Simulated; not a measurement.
# RhMn3N, a composed functional +U: a self-consistent calculation at fixed positions

Program: an electronic-structure code (development build), plane waves with its own PAW datasets. The cell is a slab in vacuum. It was generated, and needn't be a real material.

## Input

Lengths are in Å, energies in eV and positions fractional. Keys for the starting density, mixing and convergence are left out.

```yaml
crystal:
  lattice:
    - [3.953457, 0.0, 0.0]
    - [0.118116, -4.01804, 0.0]
    - [0.0, 0.0, 13.480829]
  atoms:
    - { symbol: Rh, position: [0.970668, 0.027651, 0.082845], spin: 1.0 }
    - { symbol: Mn, position: [0.467439, 0.996788, 0.215718], spin: 4.5 }
    - { symbol: Mn, position: [0.981571, 0.514085, 0.200995], spin: 4.5 }
    - { symbol: Mn, position: [0.488235, 0.481908, 0.079432], spin: 4.5 }
    - { symbol: "N", position: [0.525956, 0.517221, 0.217109] }
kpoints:
  mp_grid: { grid: [5, 5, 1], shift: [0.5, 0.0, 0.0] }
magnetization:
  spin_polarized: true
scf:
  occupations: { method: fermi_dirac, width: 0.0128 }
hamiltonian:
  pseudopotentials: { kind: paw }
  xc: { exchange: r2scan, correlation: pbesol }
  hubbard:
    projectors: all-electron-ortho-atomic
    sites: [{ species: Mn, l: d, u_eff: 6.71 }]
basis:
  ecutwfc: 500
```

## Result

- Free energy: -18526.1344 eV per cell, -3705.2269 eV per atom (its zero depends on the PAW datasets)
- Energy extrapolated to zero smearing: -18526.1339 eV per cell
- Valence electrons: 67
- k-points at the start of the run: 13
- Spin: collinear
- Total spin moment of the cell: about 4.5 μB

Electrons near each atom are the smooth valence density's integral over a sphere (radii in Å: Rh 1.40, Mn 1.40, N 1.02). The spheres may overlap, only waves up to 11 Å⁻¹ are summed, and the values aren't ionic charges. The spin moments are the program's own, from other spheres that don't overlap.

| Atom | Electrons | Spin moment, μB |
|---|---|---|
| Rh 1 | 16.39 | 0.38 |
| Mn 2 | 14.46 | 3.84 |
| Mn 3 | 14.82 | 3.60 |
| Mn 4 | 14.48 | -3.78 |
| N 5 | 5.25 | -0.19 |

Long-wave Fourier components of the smooth valence density, as its integral over the cell times exp(-iG·r), in electrons:

| h k l | d, Å | Re | Im |
|---|---|---|---|
| 0 0 1 | 13.481 | 35.9 | -48.3 |
| 0 0 2 | 6.740 | -12.7 | -40.5 |
| 0 0 3 | 4.494 | -19.1 | -5.30 |
| 0 1 0 | 4.018 | -3.08 | -1.90 |
| 1 0 0 | 3.952 | -2.90 | 1.17 |
| 0 1 1 | 3.851 | -1.16 | 0.32 |
| 0 1 -1 | 3.851 | -0.95 | -5.65 |
| 1 0 1 | 3.792 | 1.38 | 4.62 |
| 1 0 -1 | 3.792 | 0.57 | -2.07 |
| 0 1 2 | 3.451 | 0.39 | -0.89 |
| 0 1 -2 | 3.451 | 4.52 | -5.39 |
| 1 0 2 | 3.409 | 5.51 | -0.22 |
| 1 0 -2 | 3.409 | 3.04 | 2.30 |
| 0 0 4 | 3.370 | 2.85 | 1.36 |

This state isn't known to be the ground state.
